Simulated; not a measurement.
# Eu2H6, PBE: a self-consistent calculation at fixed positions

Program: an electronic-structure code (development build), plane waves with its own PAW datasets. The cell is a known structure type with other elements put in, then strained and with its atoms displaced. It was generated, and needn't be a real material.

## Input

Lengths are in Å, energies in eV and positions fractional. Keys for the starting density, mixing and convergence are left out.

```yaml
crystal:
  lattice:
    - [4.387232, -0.037728, 0.036386]
    - [-0.037728, 4.405732, -0.039062]
    - [0.036386, -0.039062, 4.561355]
  atoms:
    - { symbol: Eu, position: [0.003315, 0.999601, 0.002674] }
    - { symbol: Eu, position: [0.520783, 0.479231, 0.523066] }
    - { symbol: H, position: [0.300009, 0.014421, 0.478782] }
    - { symbol: H, position: [0.516908, 0.739382, 0.013085] }
    - { symbol: H, position: [0.751269, 0.046392, 0.474457] }
    - { symbol: H, position: [0.506713, 0.25937, 0.021668] }
    - { symbol: H, position: [0.041238, 0.477971, 0.756582] }
    - { symbol: H, position: [0.004085, 0.501953, 0.26827] }
kpoints:
  mp_grid: { grid: [4, 4, 4], shift: [0.5, 0.0, 0.5] }
magnetization:
  spin_polarized: false
scf:
  occupations: { method: fermi_dirac }
  lower_state_search: "off"
hamiltonian:
  pseudopotentials: { kind: paw }
  xc: pbe
basis:
  ecutwfc: 420
```

## Result

- Free energy: -17617.8687 eV per cell, -2202.2336 eV per atom (its zero depends on the PAW datasets)
- Energy extrapolated to zero smearing: -17617.1630 eV per cell
- Valence electrons: 40
- k-points at the start of the run: 32
- Spin: not polarised

Electrons near each atom are the smooth valence density's integral over a sphere (radii in Å: Eu 1.40, H 0.66). The spheres may overlap, only waves up to 11 Å⁻¹ are summed, and the values aren't ionic charges.

| Atom | Electrons |
|---|---|
| Eu 1 | 14.60 |
| Eu 2 | 14.65 |
| H 3 | 0.61 |
| H 4 | 0.61 |
| H 5 | 0.63 |
| H 6 | 0.62 |
| H 7 | 0.63 |
| H 8 | 0.61 |

Long-wave Fourier components of the smooth valence density, as its integral over the cell times exp(-iG·r), in electrons:

| h k l | d, Å | Re | Im |
|---|---|---|---|
| 0 0 1 | 4.560 | 0.07 | 1.16 |
| 0 1 0 | 4.405 | -0.06 | -2.10 |
| 1 0 0 | 4.386 | -0.18 | 1.29 |
| 0 1 -1 | 3.196 | 18.2 | 3.49 |
| 1 0 1 | 3.187 | 18.6 | -2.88 |
| 0 1 1 | 3.141 | 18.4 | -0.18 |
| 1 0 -1 | 3.136 | 18.3 | 0.03 |
| 1 -1 0 | 3.135 | 17.8 | -2.51 |
| 1 1 0 | 3.082 | 18.0 | -0.04 |
| 1 -1 1 | 2.612 | 0.88 | 3.08 |
| 1 -1 -1 | 2.555 | 0.82 | 0.83 |
| 1 1 -1 | 2.554 | 0.20 | -1.21 |
| 1 1 1 | 2.553 | 0.20 | 0.86 |
| 0 0 2 | 2.280 | 15.1 | -2.00 |

This state isn't known to be the ground state.
